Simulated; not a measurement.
# Ce2In2Cd4O2, a composed functional: a self-consistent calculation at fixed positions

Program: an electronic-structure code (development build), plane waves with its own PAW datasets. The cell is a known structure type with other elements put in, then strained and with its atoms displaced. It was generated, and needn't be a real material.

## Input

Lengths are in Å, energies in eV and positions fractional. Keys for the starting density, mixing and convergence are left out.

```yaml
crystal:
  lattice:
    - [4.303965, 0.079261, -0.097024]
    - [0.079381, 4.043777, -0.05273]
    - [-0.309349, -0.167869, 12.863279]
  atoms:
    - { symbol: Ce, position: [0.267956, 0.21982, 0.092455] }
    - { symbol: Ce, position: [0.750329, 0.747782, 0.899183] }
    - { symbol: In, position: [0.244384, 0.248497, 0.606937] }
    - { symbol: In, position: [0.762026, 0.745734, 0.391428] }
    - { symbol: Cd, position: [0.252587, 0.248608, 0.416175] }
    - { symbol: Cd, position: [0.739738, 0.753898, 0.592923] }
    - { symbol: Cd, position: [0.234896, 0.283109, 0.796607] }
    - { symbol: Cd, position: [0.7719, 0.771944, 0.199408] }
    - { symbol: O, position: [0.751621, 0.2354, 0.000563] }
    - { symbol: O, position: [0.245487, 0.757513, 0.000241] }
kpoints:
  mp_grid: { grid: [4, 5, 2], shift: [0.0, 0.0, 0.5] }
magnetization:
  spin_polarized: false
scf:
  occupations: { method: fermi_dirac }
  lower_state_search: standard
hamiltonian:
  pseudopotentials: { kind: paw }
  xc: { exchange: r2scan, correlation: pbe }
basis:
  ecutwfc: 500
```

## Result

- Free energy: -58612.1731 eV per cell, -5861.2173 eV per atom (its zero depends on the PAW datasets)
- Energy extrapolated to zero smearing: -58611.9797 eV per cell
- Valence electrons: 142
- k-points at the start of the run: 20
- Spin: not polarised

Electrons near each atom are the smooth valence density's integral over a sphere (radii in Å: Ce 1.40, In 1.40, Cd 1.40, O 0.95). The spheres may overlap, only waves up to 11 Å⁻¹ are summed, and the values aren't ionic charges.

| Atom | Electrons |
|---|---|
| Ce 1 | 9.34 |
| Ce 2 | 9.27 |
| In 3 | 11.70 |
| In 4 | 11.62 |
| Cd 5 | 18.86 |
| Cd 6 | 18.81 |
| Cd 7 | 18.93 |
| Cd 8 | 18.90 |
| O 9 | 5.69 |
| O 10 | 5.71 |

Long-wave Fourier components of the smooth valence density, as its integral over the cell times exp(-iG·r), in electrons:

| h k l | d, Å | Re | Im |
|---|---|---|---|
| 0 0 1 | 12.850 | -10.6 | 1.45 |
| 0 0 2 | 6.425 | 9.16 | -1.32 |
| 1 0 0 | 4.298 | 2.95 | -0.10 |
| 0 0 3 | 4.283 | -6.90 | -1.46 |
| 1 0 -1 | 4.133 | -16.6 | 1.64 |
| 0 1 0 | 4.041 | 1.19 | 0.31 |
| 1 0 1 | 4.021 | 18.4 | -0.11 |
| 0 1 -1 | 3.882 | -16.0 | 6.36 |
| 0 1 1 | 3.828 | 18.1 | -4.61 |
| 1 0 -2 | 3.651 | -19.1 | -3.06 |
| 1 0 2 | 3.499 | 12.9 | -0.58 |
| 0 1 -2 | 3.459 | -13.7 | 2.56 |
| 0 1 2 | 3.383 | 18.1 | -6.30 |
| 0 0 4 | 3.212 | -19.9 | 1.20 |

This state isn't known to be the ground state.
